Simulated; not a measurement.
# Sb2Cs2Y2Se6, r2SCAN: a self-consistent calculation at fixed positions

Program: an electronic-structure code (development build), plane waves with its own PAW datasets. The cell is a known structure type with other elements put in, at an estimated volume. It was generated, and needn't be a real material.

## Input

Lengths are in Å, energies in eV and positions fractional. Keys for the starting density, mixing and convergence are left out.

```yaml
crystal:
  lattice:
    - [4.236315, 0.0, 0.0]
    - [2.118158, -7.945223, 0.0]
    - [0.0, 0.0, -11.032719]
  atoms:
    - { symbol: Sb, position: [0.45284, 0.09432, 0.75] }
    - { symbol: Sb, position: [0.54716, 0.90568, 0.25] }
    - { symbol: Cs, position: [0.74367, 0.51266, 0.75] }
    - { symbol: Cs, position: [0.25633, 0.48734, 0.25] }
    - { symbol: "Y", position: [0.0, 0.0, 0.0] }
    - { symbol: "Y", position: [0.0, 0.0, 0.5] }
    - { symbol: Se, position: [0.3784, 0.2432, 0.95839] }
    - { symbol: Se, position: [0.6216, 0.7568, 0.45839] }
    - { symbol: Se, position: [0.6216, 0.7568, 0.04161] }
    - { symbol: Se, position: [0.3784, 0.2432, 0.54161] }
    - { symbol: Se, position: [0.06009, 0.87982, 0.75] }
    - { symbol: Se, position: [0.93991, 0.12018, 0.25] }
kpoints:
  mp_grid: { grid: [5, 3, 2], shift: [0.0, 0.5, 0.0] }
magnetization:
  spin_polarized: false
scf:
  occupations: { method: fermi_dirac }
  lower_state_search: "off"
hamiltonian:
  pseudopotentials: { kind: paw }
  xc: r2scan
basis:
  ecutwfc: 500
```

## Result

- Free energy: -64970.4111 eV per cell, -5414.2009 eV per atom (its zero depends on the PAW datasets)
- Energy extrapolated to zero smearing: -64970.2878 eV per cell
- Valence electrons: 166
- k-points at the start of the run: 16
- Spin: not polarised

Electrons near each atom are the smooth valence density's integral over a sphere (radii in Å: Sb 1.40, Cs 1.40, Y 1.40, Se 1.40). The spheres may overlap, only waves up to 11 Å⁻¹ are summed, and the values aren't ionic charges.

| Atom | Electrons |
|---|---|
| Sb 1 | 13.18 |
| Sb 2 | 13.18 |
| Cs 3 | 6.71 |
| Cs 4 | 6.71 |
| Y 5 | 8.77 |
| Y 6 | 8.77 |
| Se 7 | 15.14 |
| Se 8 | 15.14 |
| Se 9 | 15.14 |
| Se 10 | 15.14 |
| Se 11 | 15.15 |
| Se 12 | 15.15 |

Long-wave Fourier components of the smooth valence density, as its integral over the cell times exp(-iG·r), in electrons:

| h k l | d, Å | Re | Im |
|---|---|---|---|
| 0 1 0 | 7.945 | 51.3 | 0.00 |
| 0 1 1 | 6.447 | 8.52 | 0.00 |
| 0 1 -1 | 6.447 | -8.52 | 0.00 |
| 0 0 2 | 5.516 | 0.38 | 0.00 |
| 0 1 2 | 4.531 | -11.1 | 0.00 |
| 0 1 -2 | 4.531 | -11.1 | 0.00 |
| 1 0 0 | 4.093 | -20.8 | 0.00 |
| 1 1 0 | 4.093 | -20.8 | 0.00 |
| 0 2 0 | 3.973 | -18.6 | 0.00 |
| 1 0 1 | 3.838 | 15.4 | 0.00 |
| 1 0 -1 | 3.838 | -15.4 | 0.00 |
| 1 1 1 | 3.838 | -15.4 | 0.00 |
| 1 1 -1 | 3.838 | 15.4 | 0.00 |
| 0 2 1 | 3.738 | -3.12 | 0.00 |

This state isn't known to be the ground state.
